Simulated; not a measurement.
# Mg2CaBi2, r2SCAN: a self-consistent calculation at fixed positions

Program: an electronic-structure code (development build), plane waves with its own PAW datasets. The cell is a crystal's, with a point defect. It was generated, and needn't be a real material.

## Input

Lengths are in Å, energies in eV and positions fractional. Keys for the starting density, mixing and convergence are left out.

```yaml
crystal:
  lattice:
    - [2.299161, 3.970986, 0.006254]
    - [-2.294412, 3.968244, -0.000107]
    - [0.010328, 0.005763, 7.462041]
  atoms:
    - { symbol: Mg, position: [0.360539, 0.235385, 0.661788] }
    - { symbol: Mg, position: [0.616506, 0.693168, 0.384642] }
    - { symbol: Ca, position: [0.307129, 0.337212, 0.247783] }
    - { symbol: Bi, position: [0.664719, 0.670119, 0.758292] }
    - { symbol: Bi, position: [0.003708, 0.9556, 0.986864] }
kpoints:
  mp_grid: { grid: [5, 5, 3], shift: [0.0, 0.5, 0.5] }
magnetization:
  spin_polarized: false
scf:
  occupations: { method: methfessel_paxton, width: 0.1922 }
  lower_state_search: "off"
hamiltonian:
  pseudopotentials: { kind: paw }
  xc: r2scan
basis:
  ecutwfc: 500
```

## Result

- Free energy: -30493.8531 eV per cell, -6098.7706 eV per atom (its zero depends on the PAW datasets)
- Energy extrapolated to zero smearing: -30493.8529 eV per cell
- Valence electrons: 60
- k-points at the start of the run: 38
- Spin: not polarised

Electrons near each atom are the smooth valence density's integral over a sphere (radii in Å: Mg 1.40, Ca 1.40, Bi 1.40). The spheres may overlap, only waves up to 11 Å⁻¹ are summed, and the values aren't ionic charges.

| Atom | Electrons |
|---|---|
| Mg 1 | 9.17 |
| Mg 2 | 9.02 |
| Ca 3 | 8.53 |
| Bi 4 | 13.10 |
| Bi 5 | 12.92 |

Long-wave Fourier components of the smooth valence density, as the integral over the cell of the density times exp(-iG·r), in electrons:

| h k l | d, Å | Re | Im |
|---|---|---|---|
| 0 0 1 | 7.462 | 2.28 | 7.28 |
| 1 0 0 | 3.978 | -8.36 | 1.41 |
| 0 1 0 | 3.974 | -0.67 | 5.53 |
| 1 1 0 | 3.970 | -8.90 | -3.74 |
| 0 0 2 | 3.731 | -9.05 | 3.03 |
| 1 0 1 | 3.515 | 10.2 | -2.75 |
| 0 1 -1 | 3.510 | 12.7 | -0.35 |
| 1 1 1 | 3.507 | 18.4 | 1.39 |
| 1 0 -1 | 3.506 | 21.2 | 1.53 |
| 0 1 1 | 3.505 | 7.56 | 3.47 |
| 1 1 -1 | 3.502 | 9.58 | 8.56 |
| 1 0 2 | 2.726 | 3.82 | 1.18 |
| 0 1 -2 | 2.722 | 25.4 | 5.90 |
| 1 1 2 | 2.721 | 25.8 | 4.78 |

This state isn't known to be the ground state.
